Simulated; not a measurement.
# ErNiSb, PBE: a self-consistent calculation at fixed positions

Program: an electronic-structure code (development build), plane waves with its own PAW datasets. The cell is strained, with displaced atoms. It was generated, and needn't be a real material.

## Input

Lengths are in Å, energies in eV and positions fractional. Keys for the starting density, mixing and convergence are left out.

```yaml
crystal:
  lattice:
    - [-0.005137, 3.187448, 3.177488]
    - [3.174427, 0.009171, 3.16318]
    - [3.172659, 3.171371, 0.010939]
  atoms:
    - { symbol: Er, position: [0.521367, 0.488966, 0.493996] }
    - { symbol: Ni, position: [0.229943, 0.31106, 0.212428] }
    - { symbol: Sb, position: [0.990517, 0.980607, 0.026929] }
kpoints:
  mp_grid: { grid: [5, 5, 5], shift: [0.5, 0.5, 0.5] }
magnetization:
  spin_polarized: true
scf:
  occupations: { method: fermi_dirac }
hamiltonian:
  pseudopotentials: { kind: paw }
  xc: pbe
basis:
  ecutwfc: 420
```

## Result

- Free energy: -24413.5632 eV per cell, -8137.8544 eV per atom (its zero depends on the PAW datasets)
- Energy extrapolated to zero smearing: -24413.5015 eV per cell
- Valence electrons: 55
- k-points at the start of the run: 63
- Spin: collinear
- Total spin moment of the cell: about 2.8 μB

Electrons near each atom are the smooth valence density's integral over a sphere (radii in Å: Er 1.40, Ni 1.38, Sb 1.40). The spheres may overlap, only waves up to 11 Å⁻¹ are summed, and the values aren't ionic charges. The spin moments are the program's own, from other spheres that don't overlap.

| Atom | Electrons | Spin moment, μB |
|---|---|---|
| Er 1 | 20.06 | 2.65 |
| Ni 2 | 17.82 | 0.09 |
| Sb 3 | 13.28 | 0.00 |

Long-wave Fourier components of the smooth valence density, as its integral over the cell times exp(-iG·r), in electrons:

| h k l | d, Å | Re | Im |
|---|---|---|---|
| 1 0 0 | 3.676 | -3.88 | -12.0 |
| 1 1 1 | 3.668 | -5.58 | 15.4 |
| 0 1 0 | 3.654 | -11.5 | -13.6 |
| 0 0 1 | 3.651 | -2.55 | -16.8 |
| 0 1 1 | 3.176 | 10.3 | 3.23 |
| 1 0 1 | 3.175 | 11.1 | -7.44 |
| 1 1 0 | 3.165 | 10.5 | 4.28 |
| 2 1 1 | 2.250 | 29.4 | -0.17 |
| 1 -1 0 | 2.248 | 27.9 | 2.88 |
| 1 0 -1 | 2.243 | 29.1 | -1.71 |
| 1 1 2 | 2.243 | 29.2 | 1.52 |
| 1 2 1 | 2.241 | 28.6 | -3.16 |
| 0 1 -1 | 2.232 | 27.0 | -4.39 |
| 2 0 1 | 1.919 | -8.69 | 10.8 |

This state isn't known to be the ground state. An open f shell has many self-consistent states, and a run often ends in a higher one.
